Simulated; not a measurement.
# Ag4Ga4Se8, PBE: a self-consistent calculation at fixed positions

Program: an electronic-structure code (development build), plane waves with its own PAW datasets. The cell is a slab in vacuum. It was generated, and needn't be a real material.

## Input

Lengths are in Å, energies in eV and positions fractional. Keys for the starting density, mixing and convergence are left out.

```yaml
crystal:
  lattice:
    - [6.000347, 0.0, 0.0]
    - [2.991088, -10.462354, 0.0]
    - [0.0, 0.0, 20.16451975]
  atoms:
    - { symbol: Ag, position: [0.167576, 0.665054, 0.45525209] }
    - { symbol: Ag, position: [0.417875, 0.170399, 0.60489143] }
    - { symbol: Ag, position: [0.363905, 0.28646, 0.41935761] }
    - { symbol: Ag, position: [0.631271, 0.788614, 0.56920617] }
    - { symbol: Ga, position: [0.535102, 0.903944, 0.37609175] }
    - { symbol: Ga, position: [0.792215, 0.413899, 0.53498715] }
    - { symbol: Ga, position: [0.982272, 0.032104, 0.49189635] }
    - { symbol: Ga, position: [0.237526, 0.545825, 0.64130256] }
    - { symbol: Se, position: [0.416796, 0.73011, 0.35869744] }
    - { symbol: Se, position: [0.659285, 0.226795, 0.51028637] }
    - { symbol: Se, position: [0.216973, 0.076295, 0.4033638] }
    - { symbol: Se, position: [0.453589, 0.585168, 0.55831135] }
    - { symbol: Se, position: [0.015248, 0.477776, 0.44001745] }
    - { symbol: Se, position: [0.22923, 0.984513, 0.58949368] }
    - { symbol: Se, position: [0.82398, 0.862439, 0.46602735] }
    - { symbol: Se, position: [0.075061, 0.376347, 0.62670668] }
kpoints:
  mp_grid: { grid: [3, 2, 1], shift: [0.5, 0.5, 0.0] }
magnetization:
  spin_polarized: false
scf:
  occupations: { method: fermi_dirac }
hamiltonian:
  pseudopotentials: { kind: paw }
  xc: pbe
basis:
  ecutwfc: 420
efield:
  axis: 3
  dipole_correction: true
  amplitude: -0.093
```

## Result

- Free energy: -89247.7472 eV per cell, -5577.9842 eV per atom (its zero depends on the PAW datasets)
- Energy extrapolated to zero smearing: -89247.6103 eV per cell
- Valence electrons: 256
- k-points at the start of the run: 3
- Spin: not polarised

Electrons near each atom are the smooth valence density's integral over a sphere (radii in Å: Ag 1.40, Ga 1.40, Se 1.40). The spheres may overlap, only waves up to 11 Å⁻¹ are summed, and the values aren't ionic charges.

| Atom | Electrons |
|---|---|
| Ag 1 | 18.12 |
| Ag 2 | 18.01 |
| Ag 3 | 18.03 |
| Ag 4 | 17.91 |
| Ga 5 | 12.13 |
| Ga 6 | 12.06 |
| Ga 7 | 12.16 |
| Ga 8 | 12.03 |
| Se 9 | 14.98 |
| Se 10 | 15.12 |
| Se 11 | 15.07 |
| Se 12 | 15.16 |
| Se 13 | 15.01 |
| Se 14 | 14.96 |
| Se 15 | 15.13 |
| Se 16 | 15.07 |

Long-wave Fourier components of the smooth valence density, as its integral over the cell times exp(-iG·r), in electrons:

| h k l | d, Å | Re | Im |
|---|---|---|---|
| 0 0 1 | 20.165 | -217 | 4.14 |
| 0 1 0 | 10.462 | -0.63 | 2.43 |
| 0 0 2 | 10.082 | 123 | -5.30 |
| 0 1 1 | 9.287 | 15.4 | -15.0 |
| 0 1 -1 | 9.287 | -16.8 | 13.8 |
| 0 1 2 | 7.260 | -16.2 | 14.5 |
| 0 1 -2 | 7.260 | 20.9 | -19.3 |
| 0 0 3 | 6.721 | -22.5 | 2.19 |
| 1 0 0 | 5.769 | -19.9 | -42.5 |
| 1 1 0 | 5.767 | -25.0 | -1.53 |
| 0 1 3 | 5.655 | 4.59 | -3.59 |
| 0 1 -3 | 5.655 | -5.93 | 7.49 |
| 1 0 1 | 5.547 | 11.8 | 30.8 |
| 1 0 -1 | 5.547 | 12.8 | 23.0 |

This state isn't known to be the ground state.
